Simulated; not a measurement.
# Ba2Sb4, r2SCAN: a self-consistent calculation at fixed positions

Program: an electronic-structure code (development build), plane waves with its own PAW datasets. The cell matches entry 8100903 of the Crystallography Open Database, at 1.034 times its volume per atom.

## Input

Lengths are in Å, energies in eV and positions fractional. Keys for the starting density, mixing and convergence are left out.

```yaml
crystal:
  lattice:
    - [5.234634, 0.0, 0.0]
    - [0.0, 4.405425, 0.0]
    - [-1.910265, 0.0, 9.343334]
  atoms:
    - { symbol: Ba, position: [0.41978, 0.25, 0.2847] }
    - { symbol: Ba, position: [0.58022, 0.75, 0.7153] }
    - { symbol: Sb, position: [0.82881, 0.25, 0.02234] }
    - { symbol: Sb, position: [0.17119, 0.75, 0.97766] }
    - { symbol: Sb, position: [0.0391, 0.25, 0.6047] }
    - { symbol: Sb, position: [0.9609, 0.75, 0.3953] }
kpoints:
  mp_grid: { grid: [4, 4, 2], shift: [0.0, 0.0, 0.5] }
magnetization:
  spin_polarized: false
scf:
  occupations: { method: fermi_dirac }
  lower_state_search: "off"
hamiltonian:
  pseudopotentials: { kind: paw }
  xc: r2scan
basis:
  ecutwfc: 500
```

## Result

- Free energy: -37930.7996 eV per cell, -6321.7999 eV per atom (its zero depends on the PAW datasets)
- Energy extrapolated to zero smearing: -37930.7782 eV per cell
- Valence electrons: 80
- k-points at the start of the run: 12
- Spin: not polarised

Electrons near each atom are the smooth valence density's integral over a sphere (radii in Å: Ba 1.40, Sb 1.40). The spheres may overlap, only waves up to 11 Å⁻¹ are summed, and the values aren't ionic charges.

| Atom | Electrons |
|---|---|
| Ba 1 | 7.36 |
| Ba 2 | 7.36 |
| Sb 3 | 13.07 |
| Sb 4 | 13.07 |
| Sb 5 | 13.10 |
| Sb 6 | 13.10 |

Long-wave Fourier components of the smooth valence density, as its integral over the cell times exp(-iG·r), in electrons:

| h k l | d, Å | Re | Im |
|---|---|---|---|
| 0 0 1 | 9.343 | 1.86 | 0.00 |
| 1 0 0 | 5.128 | 23.9 | 0.00 |
| 1 0 -1 | 4.932 | -5.30 | 0.00 |
| 0 0 2 | 4.672 | 17.4 | 0.00 |
| 1 0 1 | 4.158 | -3.61 | 0.00 |
| 0 1 1 | 3.985 | 0.32 | 0.00 |
| 0 1 -1 | 3.985 | -0.32 | 0.00 |
| 1 0 -2 | 3.860 | 20.5 | 0.00 |
| 1 1 0 | 3.342 | 8.51 | 0.00 |
| 1 -1 0 | 3.342 | -8.51 | 0.00 |
| 1 1 -1 | 3.285 | 4.47 | 0.00 |
| 1 -1 -1 | 3.285 | -4.47 | 0.00 |
| 0 1 2 | 3.205 | -20.3 | 0.00 |
| 0 1 -2 | 3.205 | 20.3 | 0.00 |

This state isn't known to be the ground state.
